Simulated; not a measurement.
# Ti2Mn4O7, r2SCAN: a self-consistent calculation at fixed positions

Program: an electronic-structure code (development build), plane waves with its own PAW datasets. The cell is a crystal's, with a point defect. It was generated, and needn't be a real material.

## Input

Lengths are in Å, energies in eV and positions fractional. Keys for the starting density, mixing and convergence are left out.

```yaml
crystal:
  lattice:
    - [0.013426, 4.348817, 4.369743]
    - [4.367905, -0.009996, 4.393164]
    - [4.369021, 4.373354, -0.011111]
  atoms:
    - { symbol: Ti, position: [0.126519, 0.132798, 0.118552] }
    - { symbol: Ti, position: [0.85935, 0.890046, 0.880962] }
    - { symbol: Mn, position: [0.524334, 0.51421, 0.50698] }
    - { symbol: Mn, position: [0.982291, 0.541498, 0.464591] }
    - { symbol: Mn, position: [0.548729, 0.468101, 0.96436] }
    - { symbol: Mn, position: [0.495215, 0.01432, 0.480907] }
    - { symbol: O, position: [0.258139, 0.282588, 0.261717] }
    - { symbol: O, position: [0.254474, 0.728774, 0.750123] }
    - { symbol: O, position: [0.794397, 0.264536, 0.718335] }
    - { symbol: O, position: [0.729226, 0.245497, 0.275142] }
    - { symbol: O, position: [0.734462, 0.750537, 0.731873] }
    - { symbol: O, position: [0.282891, 0.691089, 0.281] }
    - { symbol: O, position: [0.719317, 0.763743, 0.277144] }
kpoints:
  mp_grid: { grid: [4, 4, 4], shift: [0.5, 0.5, 0.0] }
magnetization:
  spin_polarized: false
scf:
  occupations: { method: cold, width: 0.0851 }
  lower_state_search: "off"
hamiltonian:
  pseudopotentials: { kind: paw }
  xc: r2scan
basis:
  ecutwfc: 500
```

## Result

- Free energy: -24601.9524 eV per cell, -1892.4579 eV per atom (its zero depends on the PAW datasets)
- Energy extrapolated to zero smearing: -24601.9470 eV per cell
- Valence electrons: 126
- k-points at the start of the run: 32
- Spin: not polarised

Electrons near each atom are the smooth valence density's integral over a sphere (radii in Å: Ti 1.40, Mn 1.40, O 0.95). The spheres may overlap, only waves up to 11 Å⁻¹ are summed, and the values aren't ionic charges.

| Atom | Electrons |
|---|---|
| Ti 1 | 10.64 |
| Ti 2 | 11.16 |
| Mn 3 | 14.67 |
| Mn 4 | 14.73 |
| Mn 5 | 14.50 |
| Mn 6 | 14.57 |
| O 7 | 5.67 |
| O 8 | 5.65 |
| O 9 | 5.74 |
| O 10 | 5.66 |
| O 11 | 5.66 |
| O 12 | 5.61 |
| O 13 | 5.76 |

Long-wave Fourier components of the smooth valence density, as its integral over the cell times exp(-iG·r), in electrons:

| h k l | d, Å | Re | Im |
|---|---|---|---|
| 0 0 1 | 5.062 | -16.6 | -6.20 |
| 0 1 0 | 5.060 | -14.9 | 4.88 |
| 1 1 1 | 5.045 | 16.1 | 12.3 |
| 1 0 0 | 5.024 | -14.6 | 12.5 |
| 1 1 0 | 4.387 | 4.14 | -1.00 |
| 1 0 1 | 4.366 | -4.61 | -1.74 |
| 0 1 1 | 4.362 | -3.20 | -6.60 |
| 0 1 -1 | 3.107 | 18.8 | -5.20 |
| 1 2 1 | 3.098 | -11.1 | -5.73 |
| 1 1 2 | 3.091 | -20.1 | -4.70 |
| 1 0 -1 | 3.089 | 20.4 | 0.15 |
| 2 1 1 | 3.082 | -11.0 | 1.35 |
| 1 -1 0 | 3.080 | 10.1 | -3.16 |
| 1 2 0 | 2.650 | -30.4 | -3.94 |

This state isn't known to be the ground state.
